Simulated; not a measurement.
# LiPt3, r2SCAN: a self-consistent calculation at fixed positions

Program: an electronic-structure code (development build), plane waves with its own PAW datasets. The cell is a known structure type with other elements put in, at an estimated volume, with no exact symmetry. It was generated, and needn't be a real material.

## Input

Lengths are in Å, energies in eV and positions fractional. Keys for the starting density, mixing and convergence are left out.

```yaml
crystal:
  lattice:
    - [3.71245861, -2.002e-05, -4.0e-06]
    - [-2.002e-05, 3.71335449, 0.00011912]
    - [-4.0e-06, 0.00011411, 3.55965516]
  atoms:
    - { symbol: Li, position: [0.99598, 0.970034, 0.063822] }
    - { symbol: Pt, position: [0.539048, 0.582993, 0.983258] }
    - { symbol: Pt, position: [0.019646, 0.421997, 0.493624] }
    - { symbol: Pt, position: [0.43907, 0.022968, 0.4482] }
kpoints:
  mp_grid: { grid: [5, 5, 5], shift: [0.0, 0.0, 0.5] }
magnetization:
  spin_polarized: false
scf:
  occupations: { method: gaussian, width: 0.0365 }
  lower_state_search: "off"
hamiltonian:
  pseudopotentials: { kind: paw }
  xc: r2scan
basis:
  ecutwfc: 500
```

## Result

- Free energy: -37813.2044 eV per cell, -9453.3011 eV per atom (its zero depends on the PAW datasets)
- Energy extrapolated to zero smearing: -37813.2032 eV per cell
- Valence electrons: 57
- k-points at the start of the run: 63
- Spin: not polarised

Electrons near each atom are the smooth valence density's integral over a sphere (radii in Å: Li 1.40, Pt 1.40). The spheres may overlap, only waves up to 11 Å⁻¹ are summed, and the values aren't ionic charges.

| Atom | Electrons |
|---|---|
| Li 1 | 4.50 |
| Pt 2 | 17.57 |
| Pt 3 | 17.76 |
| Pt 4 | 17.91 |

Long-wave Fourier components of the smooth valence density, as its integral over the cell times exp(-iG·r), in electrons:

| h k l | d, Å | Re | Im |
|---|---|---|---|
| 0 1 0 | 3.713 | -7.61 | -1.06 |
| 1 0 0 | 3.712 | -9.41 | -3.18 |
| 0 0 1 | 3.560 | -9.85 | -4.03 |
| 1 -1 0 | 2.625 | -5.13 | 3.00 |
| 1 1 0 | 2.625 | -9.52 | -11.8 |
| 0 1 1 | 2.570 | -7.91 | 6.39 |
| 0 1 -1 | 2.570 | -5.97 | 14.6 |
| 1 0 -1 | 2.569 | -7.00 | 5.97 |
| 1 0 1 | 2.569 | -9.75 | 7.43 |
| 1 -1 -1 | 2.113 | 20.9 | -1.30 |
| 1 1 1 | 2.113 | 19.3 | 1.92 |
| 1 -1 1 | 2.113 | 18.3 | 3.26 |
| 1 1 -1 | 2.113 | 19.3 | -2.83 |
| 0 2 0 | 1.857 | 12.5 | -1.26 |

This state isn't known to be the ground state.
